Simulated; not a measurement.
# Te2Ni, PBE with spin-orbit coupling: a self-consistent calculation at fixed positions

Program: an electronic-structure code (development build), plane waves with its own PAW datasets. The cell is a known structure type with other elements put in, at an estimated volume. It was generated, and needn't be a real material.

## Input

Lengths are in Å, energies in eV and positions fractional. Keys for the starting density, mixing and convergence are left out.

```yaml
crystal:
  lattice:
    - [1.97409746, 3.41923479, 0.0]
    - [-1.97409746, 3.41923479, 0.0]
    - [0.0, 0.0, 5.12012934]
  atoms:
    - { symbol: Te, position: [0.3333, 0.3334, 0.254] }
    - { symbol: Te, position: [0.6667, 0.6666, 0.746] }
    - { symbol: Ni, position: [0.0, 0.0, 0.0], spin: 2, spin_axis: [0.0, 0.0, 1.0] }
kpoints:
  mp_grid: { grid: [5, 5, 4], shift: [0.0, 0.0, 0.5] }
magnetization:
  noncollinear: true
  spin_orbit: true
scf:
  occupations: { method: fermi_dirac, width: 0.0483 }
hamiltonian:
  pseudopotentials: { kind: paw_fr }
  xc: pbe
basis:
  ecutwfc: 420
```

## Result

- Free energy: -19806.0514 eV per cell, -6602.0171 eV per atom (its zero depends on the PAW datasets)
- Energy extrapolated to zero smearing: -19806.0459 eV per cell
- Valence electrons: 50
- k-points at the start of the run: 30
- Spin: spinor wavefunctions, with every site's spin moment under 0.01 μB

Electrons near each atom are the smooth valence density's integral over a sphere (radii in Å: Te 1.40, Ni 1.38). The spheres may overlap, only waves up to 11 Å⁻¹ are summed, and the values aren't ionic charges.

| Atom | Electrons |
|---|---|
| Te 1 | 14.08 |
| Te 2 | 14.08 |
| Ni 3 | 17.72 |

Long-wave Fourier components of the smooth valence density, as its integral over the cell times exp(-iG·r), in electrons:

| h k l | d, Å | Re | Im |
|---|---|---|---|
| 0 0 1 | 5.120 | 15.5 | 0.00 |
| 0 1 0 | 3.419 | 4.05 | 0.00 |
| 1 0 0 | 3.419 | 4.06 | 0.00 |
| 1 1 0 | 3.419 | 4.06 | 0.00 |
| 0 1 1 | 2.844 | -1.97 | 0.00 |
| 0 1 -1 | 2.844 | 28.9 | 0.00 |
| 1 0 1 | 2.844 | -1.98 | 0.00 |
| 1 0 -1 | 2.844 | 28.9 | 0.00 |
| 1 1 1 | 2.844 | 28.9 | 0.00 |
| 1 1 -1 | 2.844 | -1.98 | 0.00 |
| 0 0 2 | 2.560 | -3.58 | 0.00 |
| 0 1 2 | 2.049 | 17.4 | 0.00 |
| 0 1 -2 | 2.049 | 16.3 | 0.00 |
| 1 0 2 | 2.049 | 17.4 | 0.00 |

This state isn't known to be the ground state.
